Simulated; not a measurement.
# Ru2Ge2Nd, PBE: a self-consistent calculation at fixed positions

Program: an electronic-structure code (development build), plane waves with its own PAW datasets. The cell is strained, with displaced atoms. It was generated, and needn't be a real material.

## Input

Lengths are in Å, energies in eV and positions fractional. Keys for the starting density, mixing and convergence are left out.

```yaml
crystal:
  lattice:
    - [-0.020038, 4.184364, 0.021084]
    - [4.278565, -0.020038, 0.023791]
    - [2.101601, 2.057647, -4.913283]
  atoms:
    - { symbol: Ru, position: [0.782252, 0.271535, 0.504571] }
    - { symbol: Ru, position: [0.235714, 0.707077, 0.503197] }
    - { symbol: Ge, position: [0.286661, 0.402772, 0.234562] }
    - { symbol: Ge, position: [0.583626, 0.596548, 0.742493] }
    - { symbol: Nd, position: [0.981905, 0.942326, 0.04542] }
kpoints:
  mp_grid: { grid: [5, 5, 4], shift: [0.5, 0.5, 0.5] }
magnetization:
  spin_polarized: false
scf:
  occupations: { method: fermi_dirac }
  lower_state_search: "off"
hamiltonian:
  pseudopotentials: { kind: paw }
  xc: pbe
basis:
  ecutwfc: 420
```

## Result

- Free energy: -27676.9458 eV per cell, -5535.3892 eV per atom (its zero depends on the PAW datasets)
- Energy extrapolated to zero smearing: -27676.6652 eV per cell
- Valence electrons: 74
- k-points at the start of the run: 50
- Spin: not polarised

Electrons near each atom are the smooth valence density's integral over a sphere (radii in Å: Ru 1.40, Ge 1.40, Nd 1.40). The spheres may overlap, only waves up to 11 Å⁻¹ are summed, and the values aren't ionic charges.

| Atom | Electrons |
|---|---|
| Ru 1 | 15.66 |
| Ru 2 | 15.43 |
| Ge 3 | 14.00 |
| Ge 4 | 13.66 |
| Nd 5 | 11.60 |

Long-wave Fourier components of the smooth valence density, as the integral over the cell of the density times exp(-iG·r), in electrons:

| h k l | d, Å | Re | Im |
|---|---|---|---|
| 0 0 1 | 4.935 | -16.0 | -2.22 |
| 0 1 0 | 3.942 | -14.8 | 2.74 |
| 0 1 1 | 3.909 | 0.49 | -0.06 |
| 1 0 0 | 3.866 | -0.04 | -4.43 |
| 1 0 1 | 3.838 | -11.0 | -9.46 |
| 1 -1 0 | 3.006 | 3.92 | 8.06 |
| 1 1 1 | 2.977 | 5.36 | 10.5 |
| 0 1 -1 | 2.622 | 17.4 | 2.89 |
| 1 0 -1 | 2.599 | 15.7 | 6.75 |
| 0 1 2 | 2.594 | 15.5 | 0.85 |
| 1 0 2 | 2.574 | 15.5 | 2.54 |
| 1 -1 1 | 2.568 | 26.1 | -2.31 |
| 1 -1 -1 | 2.566 | 16.6 | -3.23 |
| 1 1 0 | 2.566 | 20.5 | 2.65 |

This state isn't known to be the ground state. Spin polarisation was switched off, and a magnetic state may lie much lower.
